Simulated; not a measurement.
# LaHg2, PBEsol with spin-orbit coupling: a self-consistent calculation at fixed positions

Program: an electronic-structure code (development build), plane waves with its own PAW datasets. The cell is a known structure type with other elements put in, at an estimated volume, with no exact symmetry. It was generated, and needn't be a real material.

## Input

Lengths are in Å, energies in eV and positions fractional. Keys for the starting density, mixing and convergence are left out.

```yaml
crystal:
  lattice:
    - [2.4409641, 4.47970279, -0.09189123]
    - [-2.39299814, 4.45200973, 0.07766644]
    - [-0.12448373, -0.00602925, 3.69968965]
  atoms:
    - { symbol: La, position: [0.06118, 0.976323, 0.994114] }
    - { symbol: Hg, position: [0.235992, 0.338369, 0.404198] }
    - { symbol: Hg, position: [0.685621, 0.617025, 0.516681] }
kpoints:
  mp_grid: { grid: [4, 4, 5], shift: [0.5, 0.5, 0.5] }
magnetization:
  noncollinear: true
  spin_orbit: true
scf:
  occupations: { method: gaussian, width: 0.0388 }
hamiltonian:
  pseudopotentials: { kind: paw_fr }
  xc: pbesol
basis:
  ecutwfc: 420
```

## Result

- Free energy: -33582.7507 eV per cell, -11194.2502 eV per atom (its zero depends on the PAW datasets)
- Energy extrapolated to zero smearing: -33582.7483 eV per cell
- Valence electrons: 51
- k-points at the start of the run: 40
- Spin: spinor wavefunctions, with every site's spin moment under 0.01 μB

Electrons near each atom are the smooth valence density's integral over a sphere (radii in Å: La 1.40, Hg 1.40). The spheres may overlap, only waves up to 11 Å⁻¹ are summed, and the values aren't ionic charges.

| Atom | Electrons |
|---|---|
| La 1 | 8.23 |
| Hg 2 | 18.84 |
| Hg 3 | 18.81 |

Long-wave Fourier components of the smooth valence density, as its integral over the cell times exp(-iG·r), in electrons:

| h k l | d, Å | Re | Im |
|---|---|---|---|
| 1 1 0 | 4.466 | -13.0 | -9.50 |
| 1 0 0 | 4.265 | 1.04 | -3.64 |
| 0 1 0 | 4.226 | -13.6 | -1.87 |
| 0 0 1 | 3.693 | -21.0 | -6.51 |
| 1 0 -1 | 2.881 | 15.2 | -1.52 |
| 0 1 1 | 2.866 | 11.0 | 3.69 |
| 1 1 -1 | 2.850 | 11.8 | 0.24 |
| 1 1 1 | 2.842 | 20.3 | 11.7 |
| 1 0 1 | 2.710 | -0.81 | -3.21 |
| 0 1 -1 | 2.703 | 22.7 | -1.77 |
| 2 1 0 | 2.546 | 16.8 | 8.91 |
| 1 2 0 | 2.521 | 20.9 | 10.3 |
| 1 -1 0 | 2.413 | 19.2 | 0.51 |
| 2 2 0 | 2.233 | 0.10 | -2.66 |

This state isn't known to be the ground state.
